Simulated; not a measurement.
# O4Yb2H2, r2SCAN: a self-consistent calculation at fixed positions

Program: an electronic-structure code (development build), plane waves with its own PAW datasets. The cell is strained, with displaced atoms. It was generated, and needn't be a real material.

## Input

Lengths are in Å, energies in eV and positions fractional. Keys for the starting density, mixing and convergence are left out.

```yaml
crystal:
  lattice:
    - [5.869892, -0.266718, -0.06883]
    - [-0.162666, 3.526877, -0.034848]
    - [-1.458529, 0.024898, 3.955254]
  atoms:
    - { symbol: O, position: [0.566459, 0.747712, 0.746538] }
    - { symbol: O, position: [0.430895, 0.242357, 0.25433] }
    - { symbol: Yb, position: [0.185385, 0.753336, 0.321864] }
    - { symbol: Yb, position: [0.80263, 0.236206, 0.671267] }
    - { symbol: O, position: [0.05177, 0.730503, 0.761067] }
    - { symbol: O, position: [0.94739, 0.253201, 0.237396] }
    - { symbol: H, position: [0.586036, 0.738691, 0.989512] }
    - { symbol: H, position: [0.423633, 0.240033, 0.016635] }
kpoints:
  mp_grid: { grid: [4, 5, 5], shift: [0.0, 0.5, 0.0] }
magnetization:
  spin_polarized: false
scf:
  occupations: { method: cold, width: 0.0278 }
  lower_state_search: standard
hamiltonian:
  pseudopotentials: { kind: paw }
  xc: r2scan
basis:
  ecutwfc: 500
```

## Result

- Free energy: -29926.5877 eV per cell, -3740.8235 eV per atom (its zero depends on the PAW datasets)
- Energy extrapolated to zero smearing: -29926.5878 eV per cell
- Valence electrons: 74
- k-points at the start of the run: 51
- Spin: not polarised

Electrons near each atom are the smooth valence density's integral over a sphere (radii in Å: O 0.95, Yb 1.40, H 0.66). The spheres may overlap, only waves up to 11 Å⁻¹ are summed, and the values aren't ionic charges.

| Atom | Electrons |
|---|---|
| O 1 | 5.90 |
| O 2 | 5.91 |
| Yb 3 | 22.27 |
| Yb 4 | 22.27 |
| O 5 | 5.76 |
| O 6 | 5.77 |
| H 7 | 1.00 |
| H 8 | 1.01 |

Long-wave Fourier components of the smooth valence density, as the integral over the cell of the density times exp(-iG·r), in electrons:

| h k l | d, Å | Re | Im |
|---|---|---|---|
| 1 0 0 | 5.466 | 14.1 | 0.54 |
| 0 0 1 | 3.937 | -15.2 | -0.38 |
| 1 0 -1 | 3.929 | 25.8 | 0.46 |
| 0 1 0 | 3.515 | 1.36 | 0.02 |
| 1 -1 0 | 3.090 | -29.9 | -0.09 |
| 1 1 0 | 2.839 | 28.1 | 2.08 |
| 1 0 1 | 2.761 | -31.8 | -1.78 |
| 2 0 -1 | 2.752 | 18.0 | 1.43 |
| 2 0 0 | 2.733 | -9.89 | -1.62 |
| 1 -1 -1 | 2.681 | 24.0 | -0.17 |
| 0 1 -1 | 2.651 | -10.8 | 0.37 |
| 0 1 1 | 2.595 | 9.09 | 0.70 |
| 1 1 -1 | 2.563 | -20.7 | -0.96 |
| 2 -1 0 | 2.262 | -29.6 | -0.43 |

This state isn't known to be the ground state.
